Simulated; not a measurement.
# S3SeGeHgCu2, PBE with spin-orbit coupling: a self-consistent calculation at fixed positions

Program: an electronic-structure code (development build), plane waves with its own PAW datasets. The cell is a crystal's, with a point defect. It was generated, and needn't be a real material.

## Input

Lengths are in Å, energies in eV and positions fractional. Keys for the starting density, mixing and convergence are left out.

```yaml
crystal:
  lattice:
    - [-0.07876, 5.24911, -0.180912]
    - [5.72092, -0.07876, 0.034313]
    - [2.788119, 2.758961, -5.28909]
  atoms:
    - { symbol: S, position: [0.423217, 0.392649, 0.729299] }
    - { symbol: Se, position: [0.627726, 0.126301, 0.250952] }
    - { symbol: S, position: [0.907423, 0.901533, 0.706908] }
    - { symbol: S, position: [0.145052, 0.56819, 0.235798] }
    - { symbol: Ge, position: [0.477857, 0.511193, 0.008197] }
    - { symbol: Hg, position: [0.035144, 0.00058, 0.012127] }
    - { symbol: Cu, position: [0.787148, 0.241503, 0.467068], spin: 1, spin_axis: [0.42342, 0.41899, -0.80322] }
    - { symbol: Cu, position: [0.261014, 0.738924, 0.508029], spin: 1, spin_axis: [0.42342, 0.41899, -0.80322] }
kpoints:
  mp_grid: { grid: [4, 4, 4], shift: [0.0, 0.5, 0.5] }
magnetization:
  noncollinear: true
  spin_orbit: true
scf:
  occupations: { method: fermi_dirac }
hamiltonian:
  pseudopotentials: { kind: paw_fr }
  xc: pbe
basis:
  ecutwfc: 420
```

## Result

- Free energy: -39575.2210 eV per cell, -4946.9026 eV per atom (its zero depends on the PAW datasets)
- Energy extrapolated to zero smearing: -39575.2141 eV per cell
- Valence electrons: 106
- k-points at the start of the run: 64
- Spin: spinor wavefunctions, with every site's spin moment under 0.01 μB

Electrons near each atom are the smooth valence density's integral over a sphere (radii in Å: S 1.32, Se 1.40, Ge 1.40, Hg 1.40, Cu 1.40). The spheres may overlap, only waves up to 11 Å⁻¹ are summed, and the values aren't ionic charges.

| Atom | Electrons |
|---|---|
| S 1 | 5.47 |
| Se 2 | 15.37 |
| S 3 | 5.40 |
| S 4 | 5.97 |
| Ge 5 | 13.51 |
| Hg 6 | 18.79 |
| Cu 7 | 19.10 |
| Cu 8 | 18.66 |

Long-wave Fourier components of the smooth valence density, as its integral over the cell times exp(-iG·r), in electrons:

| h k l | d, Å | Re | Im |
|---|---|---|---|
| 0 0 1 | 5.207 | -6.78 | -14.0 |
| 0 1 0 | 5.036 | 10.2 | -7.35 |
| 0 1 1 | 4.990 | -7.94 | -6.10 |
| 1 0 1 | 4.812 | 11.4 | -0.19 |
| 1 0 0 | 4.558 | 0.05 | 1.12 |
| 1 -1 0 | 3.918 | -14.7 | 6.85 |
| 1 1 1 | 3.810 | 1.60 | -1.66 |
| 1 -1 1 | 3.222 | 53.0 | 13.6 |
| 1 1 2 | 3.138 | 51.8 | -22.5 |
| 1 -1 -1 | 3.047 | 46.1 | -25.9 |
| 1 1 0 | 3.015 | 52.4 | 13.6 |
| 1 0 2 | 2.988 | 3.21 | -11.6 |
| 0 1 -1 | 2.982 | 12.7 | 6.16 |
| 0 1 2 | 2.953 | 5.39 | 8.20 |

This state isn't known to be the ground state.
